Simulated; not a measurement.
# Cd2In4Se8, a composed functional: a self-consistent calculation at fixed positions

Program: an electronic-structure code (development build), plane waves with its own PAW datasets. The cell is a known structure type with other elements put in, then strained and with its atoms displaced. It was generated, and needn't be a real material.

## Input

Lengths are in Å, energies in eV and positions fractional. Keys for the starting density, mixing and convergence are left out.

```yaml
crystal:
  lattice:
    - [0.032952, 5.720501, 5.75469]
    - [5.567325, 0.167693, 5.619949]
    - [5.715106, 5.733541, 0.019912]
  atoms:
    - { symbol: Cd, position: [0.965404, 0.007881, 0.015627] }
    - { symbol: Cd, position: [0.244385, 0.232578, 0.280954] }
    - { symbol: In, position: [0.616669, 0.627435, 0.617823] }
    - { symbol: In, position: [0.114285, 0.63379, 0.612296] }
    - { symbol: In, position: [0.624096, 0.616437, 0.121103] }
    - { symbol: In, position: [0.621098, 0.107792, 0.638512] }
    - { symbol: Se, position: [0.386383, 0.364888, 0.3974] }
    - { symbol: Se, position: [0.413876, 0.871348, 0.881145] }
    - { symbol: Se, position: [0.364943, 0.408095, 0.846868] }
    - { symbol: Se, position: [0.833767, 0.41048, 0.873064] }
    - { symbol: Se, position: [0.831525, 0.390432, 0.392398] }
    - { symbol: Se, position: [0.844204, 0.867907, 0.876871] }
    - { symbol: Se, position: [0.364786, 0.831643, 0.404927] }
    - { symbol: Se, position: [0.864727, 0.875676, 0.420507] }
kpoints:
  mp_grid: { grid: [3, 3, 3], shift: [0.5, 0.5, 0.0] }
magnetization:
  spin_polarized: false
scf:
  occupations: { method: gaussian, width: 0.1827 }
  lower_state_search: "off"
hamiltonian:
  pseudopotentials: { kind: paw }
  xc: { exchange: { slater: 0.81, b88: 0.19 }, correlation: lda }
basis:
  ecutwfc: 420
```

## Result

- Free energy: -81585.8282 eV per cell, -5827.5592 eV per atom (its zero depends on the PAW datasets)
- Energy extrapolated to zero smearing: -81585.8282 eV per cell
- Valence electrons: 220
- k-points at the start of the run: 14
- Spin: not polarised

Electrons near each atom are the smooth valence density's integral over a sphere (radii in Å: Cd 1.40, In 1.40, Se 1.40). The spheres may overlap, only waves up to 11 Å⁻¹ are summed, and the values aren't ionic charges.

| Atom | Electrons |
|---|---|
| Cd 1 | 18.72 |
| Cd 2 | 18.75 |
| In 3 | 11.48 |
| In 4 | 11.52 |
| In 5 | 11.55 |
| In 6 | 11.60 |
| Se 7 | 15.08 |
| Se 8 | 15.10 |
| Se 9 | 15.00 |
| Se 10 | 15.13 |
| Se 11 | 15.07 |
| Se 12 | 15.09 |
| Se 13 | 15.15 |
| Se 14 | 15.16 |

Long-wave Fourier components of the smooth valence density, as its integral over the cell times exp(-iG·r), in electrons:

| h k l | d, Å | Re | Im |
|---|---|---|---|
| 1 1 1 | 6.606 | -7.09 | -8.20 |
| 0 0 1 | 6.575 | -9.66 | 5.74 |
| 1 0 0 | 6.553 | -8.37 | 11.0 |
| 0 1 0 | 6.349 | -2.94 | 6.29 |
| 1 1 0 | 5.675 | 1.94 | 1.14 |
| 1 0 1 | 5.639 | -4.43 | 5.09 |
| 0 1 1 | 5.622 | -3.15 | -0.49 |
| 2 1 1 | 4.057 | 33.6 | 8.24 |
| 1 1 2 | 4.048 | 33.1 | -4.70 |
| 1 0 -1 | 4.036 | 31.1 | 14.5 |
| 1 2 1 | 3.953 | 32.0 | -12.9 |
| 0 1 -1 | 3.946 | 33.2 | 4.37 |
| 1 -1 0 | 3.918 | 32.8 | 2.71 |
| 2 1 0 | 3.453 | 24.1 | 31.8 |

This state isn't known to be the ground state.
